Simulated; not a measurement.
# Na4O8Cr2, a composed functional: a self-consistent calculation at fixed positions

Program: an electronic-structure code (development build), plane waves with its own PAW datasets. The cell matches entry 2107101 of the Crystallography Open Database, at 1.026 times its volume per atom.

## Input

Lengths are in Å, energies in eV and positions fractional. Keys for the starting density, mixing and convergence are left out.

```yaml
crystal:
  lattice:
    - [2.955745, 4.664551, 0.0]
    - [2.955745, -4.664551, 0.0]
    - [0.0, 0.0, -7.205322]
  atoms:
    - { symbol: Na, position: [0.1882, 0.8118, 0.75] }
    - { symbol: Na, position: [0.8118, 0.1882, 0.25] }
    - { symbol: O, position: [0.72758, 0.81244, 0.75] }
    - { symbol: O, position: [0.27242, 0.18756, 0.25] }
    - { symbol: O, position: [0.81244, 0.72758, 0.25] }
    - { symbol: O, position: [0.18756, 0.27242, 0.75] }
    - { symbol: O, position: [0.24929, 0.75071, 0.43598] }
    - { symbol: O, position: [0.75071, 0.24929, 0.93598] }
    - { symbol: O, position: [0.75071, 0.24929, 0.56402] }
    - { symbol: O, position: [0.24929, 0.75071, 0.06402] }
    - { symbol: Na, position: [0.5, 0.5, 0.0] }
    - { symbol: Na, position: [0.5, 0.5, 0.5] }
    - { symbol: Cr, position: [0.85361, 0.14639, 0.75] }
    - { symbol: Cr, position: [0.14639, 0.85361, 0.25] }
kpoints:
  mp_grid: { grid: [4, 4, 3], shift: [0.5, 0.5, 0.5] }
magnetization:
  spin_polarized: false
scf:
  occupations: { method: fermi_dirac }
  lower_state_search: "off"
hamiltonian:
  pseudopotentials: { kind: paw }
  xc: { exchange: r2scan, correlation: pbe }
total_charge: -1
basis:
  ecutwfc: 500
```

## Result

- Free energy: -17270.3627 eV per cell, -1233.5973 eV per atom (its zero depends on the PAW datasets)
- Energy extrapolated to zero smearing: -17270.2314 eV per cell
- Valence electrons: 113
- k-points at the start of the run: 12
- Spin: not polarised

Electrons near each atom are the smooth valence density's integral over a sphere (radii in Å: Na 1.40, O 0.95, Cr 1.40). The spheres may overlap, only waves up to 11 Å⁻¹ are summed, and the values aren't ionic charges.

| Atom | Electrons |
|---|---|
| Na 1 | 8.28 |
| Na 2 | 8.28 |
| O 3 | 5.76 |
| O 4 | 5.76 |
| O 5 | 5.76 |
| O 6 | 5.76 |
| O 7 | 5.77 |
| O 8 | 5.77 |
| O 9 | 5.77 |
| O 10 | 5.77 |
| Na 11 | 8.34 |
| Na 12 | 8.34 |
| Cr 13 | 16.74 |
| Cr 14 | 16.74 |

Long-wave Fourier components of the smooth valence density, as its integral over the cell times exp(-iG·r), in electrons:

| h k l | d, Å | Re | Im |
|---|---|---|---|
| 0 1 0 | 4.993 | 7.10 | 0.00 |
| 1 0 0 | 4.993 | 7.10 | 0.00 |
| 1 -1 0 | 4.665 | -4.58 | 0.00 |
| 0 1 1 | 4.104 | 12.4 | 0.00 |
| 0 1 -1 | 4.104 | -12.4 | 0.00 |
| 1 0 1 | 4.104 | -12.4 | 0.00 |
| 1 0 -1 | 4.104 | 12.4 | 0.00 |
| 1 -1 1 | 3.916 | -20.7 | 0.00 |
| 1 -1 -1 | 3.916 | 20.7 | 0.00 |
| 0 0 2 | 3.603 | -26.3 | 0.00 |
| 1 1 0 | 2.956 | 45.1 | 0.00 |
| 0 1 2 | 2.922 | -31.2 | 0.00 |
| 0 1 -2 | 2.922 | -31.2 | 0.00 |
| 1 0 2 | 2.922 | -31.2 | 0.00 |

This state isn't known to be the ground state.
